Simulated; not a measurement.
# Cr2Mn2F10, PBEsol: a self-consistent calculation at fixed positions

Program: an electronic-structure code (development build), plane waves with its own PAW datasets. The cell matches entry 1000159 of the Crystallography Open Database, at 1.025 times its volume per atom.

## Input

Lengths are in Å, energies in eV and positions fractional. Keys for the starting density, mixing and convergence are left out.

```yaml
crystal:
  lattice:
    - [4.4642664, 3.17126241, 0.0]
    - [4.4642664, -3.17126241, 0.0]
    - [3.19893723, 0.0, -6.71878142]
  atoms:
    - { symbol: Cr, position: [0.0, 0.0, 0.0] }
    - { symbol: Cr, position: [0.0, 0.0, 0.5] }
    - { symbol: Mn, position: [0.4993, 0.5007, 0.75] }
    - { symbol: Mn, position: [0.5007, 0.4993, 0.25] }
    - { symbol: F, position: [0.9203, 0.0797, 0.75] }
    - { symbol: F, position: [0.0797, 0.9203, 0.25] }
    - { symbol: F, position: [0.718, 0.313, 0.0334] }
    - { symbol: F, position: [0.687, 0.282, 0.4666] }
    - { symbol: F, position: [0.282, 0.687, 0.9666] }
    - { symbol: F, position: [0.313, 0.718, 0.5334] }
    - { symbol: F, position: [0.2727, 0.2067, 0.8765] }
    - { symbol: F, position: [0.7933, 0.7273, 0.6235] }
    - { symbol: F, position: [0.7273, 0.7933, 0.1235] }
    - { symbol: F, position: [0.2067, 0.2727, 0.3765] }
kpoints:
  mp_grid: { grid: [4, 4, 3], shift: [0.5, 0.5, 0.0] }
magnetization:
  spin_polarized: false
scf:
  occupations: { method: fermi_dirac }
  lower_state_search: "off"
hamiltonian:
  pseudopotentials: { kind: paw }
  xc: pbesol
basis:
  ecutwfc: 420
```

## Result

- Free energy: -22436.3191 eV per cell, -1602.5942 eV per atom (its zero depends on the PAW datasets)
- Energy extrapolated to zero smearing: -22435.8374 eV per cell
- Valence electrons: 128
- k-points at the start of the run: 16
- Spin: not polarised

Electrons near each atom are the smooth valence density's integral over a sphere (radii in Å: Cr 1.40, Mn 1.40, F 0.96). The spheres may overlap, only waves up to 11 Å⁻¹ are summed, and the values aren't ionic charges.

| Atom | Electrons |
|---|---|
| Cr 1 | 14.16 |
| Cr 2 | 14.16 |
| Mn 3 | 14.13 |
| Mn 4 | 14.13 |
| F 5 | 6.72 |
| F 6 | 6.72 |
| F 7 | 6.69 |
| F 8 | 6.69 |
| F 9 | 6.69 |
| F 10 | 6.69 |
| F 11 | 6.66 |
| F 12 | 6.66 |
| F 13 | 6.66 |
| F 14 | 6.66 |

Long-wave Fourier components of the smooth valence density, as its integral over the cell times exp(-iG·r), in electrons:

| h k l | d, Å | Re | Im |
|---|---|---|---|
| 0 1 0 | 4.985 | 3.25 | 0.00 |
| 1 0 0 | 4.985 | 3.25 | 0.00 |
| 1 0 1 | 4.636 | -2.10 | 0.00 |
| 0 1 1 | 4.636 | 2.10 | 0.00 |
| 1 1 0 | 4.031 | 56.7 | 0.00 |
| 0 1 -1 | 3.574 | 0.73 | 0.00 |
| 1 0 -1 | 3.574 | -0.73 | 0.00 |
| 1 1 2 | 3.397 | 7.67 | 0.00 |
| 0 0 2 | 3.359 | 7.70 | 0.00 |
| 0 1 2 | 3.209 | 46.9 | 0.00 |
| 1 0 2 | 3.209 | 46.9 | 0.00 |
| 1 -1 0 | 3.171 | 48.3 | 0.00 |
| 1 -1 1 | 2.868 | -5.72 | 0.00 |
| 1 -1 -1 | 2.868 | 5.72 | 0.00 |

This state isn't known to be the ground state.
